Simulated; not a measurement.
# HgLu, PBE: a self-consistent calculation at fixed positions

Program: an electronic-structure code (development build), plane waves with its own PAW datasets. The cell is a known structure type with other elements put in, then strained and with its atoms displaced. It was generated, and needn't be a real material.

## Input

Lengths are in Å, energies in eV and positions fractional. Keys for the starting density, mixing and convergence are left out.

```yaml
crystal:
  lattice:
    - [3.614614, -0.054632, 0.067943]
    - [-0.054632, 3.702865, 0.102864]
    - [0.067943, 0.102864, 3.61222]
  atoms:
    - { symbol: Hg, position: [0.054459, 0.058121, 0.018011] }
    - { symbol: Lu, position: [0.486321, 0.491807, 0.500301] }
kpoints:
  mp_grid: { grid: [5, 5, 5], shift: [0.5, 0.0, 0.0] }
magnetization:
  spin_polarized: false
scf:
  occupations: { method: gaussian, width: 0.2804 }
  lower_state_search: "off"
hamiltonian:
  pseudopotentials: { kind: paw }
  xc: pbe
basis:
  ecutwfc: 420
```

## Result

- Free energy: -28546.5606 eV per cell, -14273.2803 eV per atom (its zero depends on the PAW datasets)
- Energy extrapolated to zero smearing: -28546.5315 eV per cell
- Valence electrons: 45
- k-points at the start of the run: 63
- Spin: not polarised

Electrons near each atom are the smooth valence density's integral over a sphere (radii in Å: Hg 1.40, Lu 1.40). The spheres may overlap, only waves up to 11 Å⁻¹ are summed, and the values aren't ionic charges.

| Atom | Electrons |
|---|---|
| Hg 1 | 18.74 |
| Lu 2 | 22.83 |

Long-wave Fourier components of the smooth valence density, as its integral over the cell times exp(-iG·r), in electrons:

| h k l | d, Å | Re | Im |
|---|---|---|---|
| 0 1 0 | 3.697 | -5.47 | -6.20 |
| 1 0 0 | 3.611 | -5.31 | -6.46 |
| 0 0 1 | 3.606 | -4.63 | -1.58 |
| 0 1 1 | 2.658 | 25.7 | -4.35 |
| 1 -1 0 | 2.625 | 26.7 | 0.79 |
| 1 0 1 | 2.603 | 25.4 | -3.48 |
| 1 1 0 | 2.544 | 23.3 | -4.80 |
| 0 1 -1 | 2.511 | 25.3 | -1.81 |
| 1 0 -1 | 2.503 | 25.3 | -1.05 |
| 1 1 1 | 2.147 | -7.60 | -8.07 |
| 1 -1 -1 | 2.135 | -5.05 | 0.65 |
| 1 -1 1 | 2.110 | -5.01 | -1.18 |
| 1 1 -1 | 2.016 | -6.18 | -6.10 |
| 0 2 0 | 1.849 | 16.5 | -3.32 |

This state isn't known to be the ground state.
